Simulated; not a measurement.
# ReBr2Cl4, r2SCAN: a self-consistent calculation at fixed positions

Program: an electronic-structure code (development build), plane waves with its own PAW datasets. The system is an isolated atom, molecule or cluster in a periodic box.

## Input

Lengths are in Å, energies in eV and positions fractional. Keys for the starting density, mixing and convergence are left out.

```yaml
crystal:
  lattice:
    - [15.56713, 0.0, 0.0]
    - [0.0, 14.686409, 0.0]
    - [0.0, 0.0, 15.504191]
  atoms:
    - { symbol: Re, position: [0.498692873, 0.506848062, 0.49005452] }
    - { symbol: Br, position: [0.584342257, 0.388399661, 0.376713016] }
    - { symbol: Br, position: [0.550131564, 0.398187607, 0.632086821] }
    - { symbol: Cl, position: [0.424353883, 0.611600339, 0.589564637] }
    - { symbol: Cl, position: [0.457536243, 0.600821379, 0.367913179] }
    - { symbol: Cl, position: [0.366425669, 0.416247082, 0.473222355] }
    - { symbol: Cl, position: [0.633574331, 0.596538695, 0.506407593] }
kpoints:
  mp_grid: { grid: [1, 1, 1], shift: [0.0, 0.0, 0.0] }
magnetization:
  spin_polarized: false
scf:
  occupations: { method: fermi_dirac }
  lower_state_search: "off"
hamiltonian:
  pseudopotentials: { kind: paw }
  xc: r2scan
basis:
  ecutwfc: 500
```

## Result

- Free energy: -20801.7213 eV per cell, -2971.6745 eV per atom (its zero depends on the PAW datasets)
- Energy extrapolated to zero smearing: -20801.5797 eV per cell
- Valence electrons: 57
- k-points at the start of the run: 1
- Spin: not polarised

Electrons near each atom are the smooth valence density's integral over a sphere (radii in Å: Re 1.40, Br 1.40, Cl 1.28). The spheres may overlap, only waves up to 11 Å⁻¹ are summed, and the values aren't ionic charges.

| Atom | Electrons |
|---|---|
| Re 1 | 12.92 |
| Br 2 | 5.89 |
| Br 3 | 5.88 |
| Cl 4 | 6.08 |
| Cl 5 | 6.09 |
| Cl 6 | 6.08 |
| Cl 7 | 6.08 |

Long-wave Fourier components of the smooth valence density, as its integral over the cell times exp(-iG·r), in electrons:

| h k l | d, Å | Re | Im |
|---|---|---|---|
| 1 0 0 | 15.567 | -48.6 | 0.50 |
| 0 0 1 | 15.504 | -47.8 | -2.89 |
| 0 1 0 | 14.686 | -47.1 | 1.10 |
| 1 0 1 | 10.985 | 40.5 | 2.41 |
| 1 0 -1 | 10.985 | 40.3 | -2.32 |
| 1 1 0 | 10.683 | 41.4 | -1.24 |
| 1 -1 0 | 10.683 | 39.4 | 1.02 |
| 0 1 1 | 10.662 | 39.9 | 0.76 |
| 0 1 -1 | 10.662 | 40.2 | -4.17 |
| 1 1 1 | 8.797 | -33.9 | -0.75 |
| 1 1 -1 | 8.797 | -33.2 | 3.35 |
| 1 -1 1 | 8.797 | -34.0 | -3.89 |
| 1 -1 -1 | 8.797 | -35.2 | 0.17 |
| 2 0 0 | 7.784 | 29.0 | -0.42 |

This state isn't known to be the ground state.
